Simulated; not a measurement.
# Si2CaCu2, r2SCAN: a self-consistent calculation at fixed positions

Program: an electronic-structure code (development build), plane waves with its own PAW datasets. The cell matches entry 7222657 of the Crystallography Open Database, at 0.992 times its volume per atom.

## Input

Lengths are in Å, energies in eV and positions fractional. Keys for the starting density, mixing and convergence are left out.

```yaml
crystal:
  lattice:
    - [0.0, 4.02905, 0.0]
    - [4.02905, 0.0, 0.0]
    - [2.014525, 2.014525, -4.986449]
  atoms:
    - { symbol: Si, position: [0.384, 0.384, 0.232] }
    - { symbol: Si, position: [0.616, 0.616, 0.768] }
    - { symbol: Ca, position: [0.0, 0.0, 0.0] }
    - { symbol: Cu, position: [0.75, 0.25, 0.5] }
    - { symbol: Cu, position: [0.25, 0.75, 0.5] }
kpoints:
  mp_grid: { grid: [5, 5, 4], shift: [0.0, 0.0, 0.0] }
magnetization:
  spin_polarized: false
scf:
  occupations: { method: fermi_dirac }
  lower_state_search: "off"
hamiltonian:
  pseudopotentials: { kind: paw }
  xc: r2scan
basis:
  ecutwfc: 500
```

## Result

- Free energy: -16364.4285 eV per cell, -3272.8857 eV per atom (its zero depends on the PAW datasets)
- Energy extrapolated to zero smearing: -16364.4010 eV per cell
- Valence electrons: 56
- k-points at the start of the run: 33
- Spin: not polarised

Electrons near each atom are the smooth valence density's integral over a sphere (radii in Å: Si 1.40, Ca 1.40, Cu 1.40). The spheres may overlap, only waves up to 11 Å⁻¹ are summed, and the values aren't ionic charges.

| Atom | Electrons |
|---|---|
| Si 1 | 3.58 |
| Si 2 | 3.58 |
| Ca 3 | 8.48 |
| Cu 4 | 18.67 |
| Cu 5 | 18.67 |

Long-wave Fourier components of the smooth valence density, as its integral over the cell times exp(-iG·r), in electrons:

| h k l | d, Å | Re | Im |
|---|---|---|---|
| 0 0 1 | 4.986 | -25.8 | 0.00 |
| 0 1 0 | 3.736 | 3.94 | 0.00 |
| 0 1 1 | 3.736 | 3.94 | 0.00 |
| 1 0 0 | 3.736 | 3.94 | 0.00 |
| 1 0 1 | 3.736 | 3.94 | 0.00 |
| 1 1 1 | 2.849 | -21.3 | 0.00 |
| 1 -1 0 | 2.849 | -21.3 | 0.00 |
| 0 1 2 | 2.564 | 5.50 | 0.00 |
| 0 1 -1 | 2.564 | 5.50 | 0.00 |
| 1 0 2 | 2.564 | 5.50 | 0.00 |
| 1 0 -1 | 2.564 | 5.50 | 0.00 |
| 0 0 2 | 2.493 | 30.1 | 0.00 |
| 1 1 0 | 2.474 | 31.1 | 0.00 |
| 1 1 2 | 2.474 | 31.1 | 0.00 |

This state isn't known to be the ground state.
